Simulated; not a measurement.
# NiI2, a composed functional: a self-consistent calculation at fixed positions

Program: an electronic-structure code (development build), plane waves with its own PAW datasets. The cell is a known structure type with other elements put in, at an estimated volume. It was generated, and needn't be a real material.

## Input

Lengths are in Å, energies in eV and positions fractional. Keys for the starting density, mixing and convergence are left out.

```yaml
crystal:
  lattice:
    - [1.964128, 3.401969, 0.0]
    - [-1.964128, 3.401969, 0.0]
    - [0.0, 0.0, 6.596693]
  atoms:
    - { symbol: Ni, position: [0.0, 0.0, 0.0], spin: 2.0 }
    - { symbol: I, position: [0.33333, 0.33334, 0.25], spin: 0.0 }
    - { symbol: I, position: [0.66667, 0.66666, 0.75], spin: 0.0 }
kpoints:
  mp_grid: { grid: [5, 5, 3], shift: [0, 0, 0] }
magnetization:
  spin_polarized: true
scf:
  occupations: { method: fermi_dirac }
hamiltonian:
  pseudopotentials: { kind: paw }
  xc: { exchange: pbe, correlation: pbe, exx: { coeff: 0.345 } }
basis:
  ecutwfc: 420
```

## Result

- Free energy: -20875.6914 eV per cell, -6958.5638 eV per atom (its zero depends on the PAW datasets)
- Energy extrapolated to zero smearing: -20875.6914 eV per cell
- Valence electrons: 52
- k-points at the start of the run: 12
- Spin: collinear
- Total spin moment of the cell: about 2.0 μB

Electrons near each atom are the smooth valence density's integral over a sphere (radii in Å: Ni 1.38, I 1.40). The spheres may overlap, only waves up to 11 Å⁻¹ are summed, and the values aren't ionic charges. The spin moments are the program's own, from other spheres that don't overlap.

| Atom | Electrons | Spin moment, μB |
|---|---|---|
| Ni 1 | 16.95 | 1.66 |
| I 2 | 15.15 | 0.12 |
| I 3 | 15.15 | 0.12 |

Long-wave Fourier components of the smooth valence density, as the integral over the cell of the density times exp(-iG·r), in electrons:

| h k l | d, Å | Re | Im |
|---|---|---|---|
| 0 0 1 | 6.597 | 16.7 | 0.00 |
| 0 1 0 | 3.402 | 2.99 | 0.00 |
| 1 0 0 | 3.402 | 2.99 | 0.00 |
| 1 1 0 | 3.402 | 2.99 | 0.00 |
| 0 0 2 | 3.298 | -7.84 | 0.00 |
| 0 1 1 | 3.024 | -4.19 | 0.00 |
| 0 1 -1 | 3.024 | 31.1 | 0.00 |
| 1 0 1 | 3.024 | -4.19 | 0.00 |
| 1 0 -1 | 3.024 | 31.1 | 0.00 |
| 1 1 1 | 3.024 | 31.1 | 0.00 |
| 1 1 -1 | 3.024 | -4.19 | 0.00 |
| 0 1 2 | 2.368 | 19.7 | 0.00 |
| 0 1 -2 | 2.368 | 19.8 | 0.00 |
| 1 0 2 | 2.368 | 19.7 | 0.00 |

This state isn't known to be the ground state.
